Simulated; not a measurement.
# KTbS2, a composed functional: a self-consistent calculation at fixed positions

Program: an electronic-structure code (development build), plane waves with its own PAW datasets. The cell is a known structure type with other elements put in, at an estimated volume. It was generated, and needn't be a real material.

## Input

Lengths are in Å, energies in eV and positions fractional. Keys for the starting density, mixing and convergence are left out.

```yaml
crystal:
  lattice:
    - [3.92355, 0.0, 0.0]
    - [-1.961775, 3.397898, 0.0]
    - [0.0, -2.265262, 7.454262]
  atoms:
    - { symbol: K, position: [0.0, 0.0, 0.0] }
    - { symbol: Tb, position: [0.5, 0.0, 0.5] }
    - { symbol: S, position: [0.23113, 0.46226, 0.69339] }
    - { symbol: S, position: [0.76887, 0.53774, 0.30661] }
kpoints:
  mp_grid: { grid: [5, 6, 3], shift: [0.0, 0.5, 0.5] }
magnetization:
  spin_polarized: false
scf:
  occupations: { method: fermi_dirac, width: 0.0203 }
  lower_state_search: "off"
hamiltonian:
  pseudopotentials: { kind: paw }
  xc: { exchange: { rpbe: 0.83, slater: 0.17 }, correlation: vwn5 }
basis:
  ecutwfc: 420
```

## Result

- Free energy: -13360.6067 eV per cell, -3340.1517 eV per atom (its zero depends on the PAW datasets)
- Energy extrapolated to zero smearing: -13360.6054 eV per cell
- Valence electrons: 40
- k-points at the start of the run: 45
- Spin: not polarised

Electrons near each atom are the smooth valence density's integral over a sphere (radii in Å: K 1.40, Tb 1.40, S 1.32). The spheres may overlap, only waves up to 11 Å⁻¹ are summed, and the values aren't ionic charges.

| Atom | Electrons |
|---|---|
| K 1 | 7.86 |
| Tb 2 | 16.93 |
| S 3 | 5.48 |
| S 4 | 5.48 |

Long-wave Fourier components of the smooth valence density, as its integral over the cell times exp(-iG·r), in electrons:

| h k l | d, Å | Re | Im |
|---|---|---|---|
| 0 0 1 | 7.454 | -13.0 | 0.00 |
| 0 0 2 | 3.727 | 13.7 | 0.00 |
| 0 1 -1 | 3.359 | -6.22 | 0.00 |
| 1 0 0 | 3.359 | -6.20 | 0.00 |
| 1 -1 0 | 3.359 | -6.22 | 0.00 |
| 1 0 -1 | 3.251 | 11.7 | 0.00 |
| 1 -1 1 | 3.251 | 11.7 | 0.00 |
| 0 1 0 | 3.251 | 11.7 | 0.00 |
| 0 1 -2 | 2.904 | 20.9 | 0.00 |
| 1 0 1 | 2.904 | 20.9 | 0.00 |
| 1 -1 -1 | 2.904 | 20.9 | 0.00 |
| 0 1 1 | 2.706 | -3.64 | 0.00 |
| 1 0 -2 | 2.706 | -3.63 | 0.00 |
| 1 -1 2 | 2.706 | -3.64 | 0.00 |

This state isn't known to be the ground state.
